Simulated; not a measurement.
# IAs3AuO6K, r2SCAN with spin-orbit coupling: a self-consistent calculation at fixed positions

Program: an electronic-structure code (development build), plane waves with its own PAW datasets. The cell is a crystal's, with a point defect. It was generated, and needn't be a real material.

## Input

Lengths are in Å, energies in eV and positions fractional. Keys for the starting density, mixing and convergence are left out.

```yaml
crystal:
  lattice:
    - [2.577131, 4.65089, -0.02698]
    - [-2.58779, 4.657044, -0.046442]
    - [0.033791, -0.073598, 9.265294]
  atoms:
    - { symbol: I, position: [0.038472, 0.996515, 0.008101] }
    - { symbol: As, position: [0.343821, 0.331842, 0.216356] }
    - { symbol: As, position: [0.686936, 0.652136, 0.195448] }
    - { symbol: Au, position: [0.321761, 0.350323, 0.787114] }
    - { symbol: As, position: [0.659175, 0.639867, 0.774817] }
    - { symbol: O, position: [0.488168, 0.516472, 0.310222] }
    - { symbol: O, position: [0.510884, 0.976968, 0.31078] }
    - { symbol: O, position: [0.000988, 0.494642, 0.319559] }
    - { symbol: O, position: [0.979017, 0.520088, 0.674791] }
    - { symbol: O, position: [0.501291, 0.970019, 0.685647] }
    - { symbol: O, position: [0.527352, 0.496965, 0.677046] }
    - { symbol: K, position: [0.022344, 0.983244, 0.492831] }
kpoints:
  mp_grid: { grid: [4, 4, 2], shift: [0.0, 0.5, 0.0] }
magnetization:
  noncollinear: true
  spin_orbit: true
scf:
  occupations: { method: fermi_dirac }
hamiltonian:
  pseudopotentials: { kind: paw_fr }
  xc: r2scan
total_charge: 1
basis:
  ecutwfc: 500
```

## Result

- Free energy: -40191.9424 eV per cell, -3349.3285 eV per atom (its zero depends on the PAW datasets)
- Energy extrapolated to zero smearing: -40191.8514 eV per cell
- Valence electrons: 125
- k-points at the start of the run: 16
- Spin: spinor wavefunctions, with every site's spin moment under 0.01 μB

Electrons near each atom are the smooth valence density's integral over a sphere (radii in Å: I 1.40, As 1.40, Au 1.40, O 0.95, K 1.40). The spheres may overlap, only waves up to 11 Å⁻¹ are summed, and the values aren't ionic charges.

| Atom | Electrons |
|---|---|
| I 1 | 14.95 |
| As 2 | 15.03 |
| As 3 | 14.74 |
| Au 4 | 18.15 |
| As 5 | 16.42 |
| O 6 | 5.76 |
| O 7 | 5.75 |
| O 8 | 5.74 |
| O 9 | 5.78 |
| O 10 | 5.75 |
| O 11 | 5.97 |
| K 12 | 7.77 |

Long-wave Fourier components of the smooth valence density, as its integral over the cell times exp(-iG·r), in electrons:

| h k l | d, Å | Re | Im |
|---|---|---|---|
| 0 0 1 | 9.264 | 7.25 | 2.65 |
| 1 1 0 | 4.654 | -13.6 | -3.49 |
| 0 0 2 | 4.632 | -46.3 | -3.85 |
| 0 1 0 | 4.520 | -20.3 | 0.35 |
| 1 0 0 | 4.512 | -15.5 | -4.63 |
| 1 1 -1 | 4.185 | 4.48 | -1.51 |
| 1 1 1 | 4.132 | 5.25 | -1.54 |
| 0 1 -1 | 4.085 | 3.28 | 2.72 |
| 1 0 -1 | 4.058 | 2.43 | -0.17 |
| 1 0 1 | 4.054 | 5.81 | -5.08 |
| 0 1 1 | 4.040 | 5.33 | -5.87 |
| 1 1 -2 | 3.309 | 43.3 | -4.23 |
| 0 1 -2 | 3.258 | 39.6 | 1.62 |
| 1 1 2 | 3.257 | 34.0 | -1.95 |

This state isn't known to be the ground state.
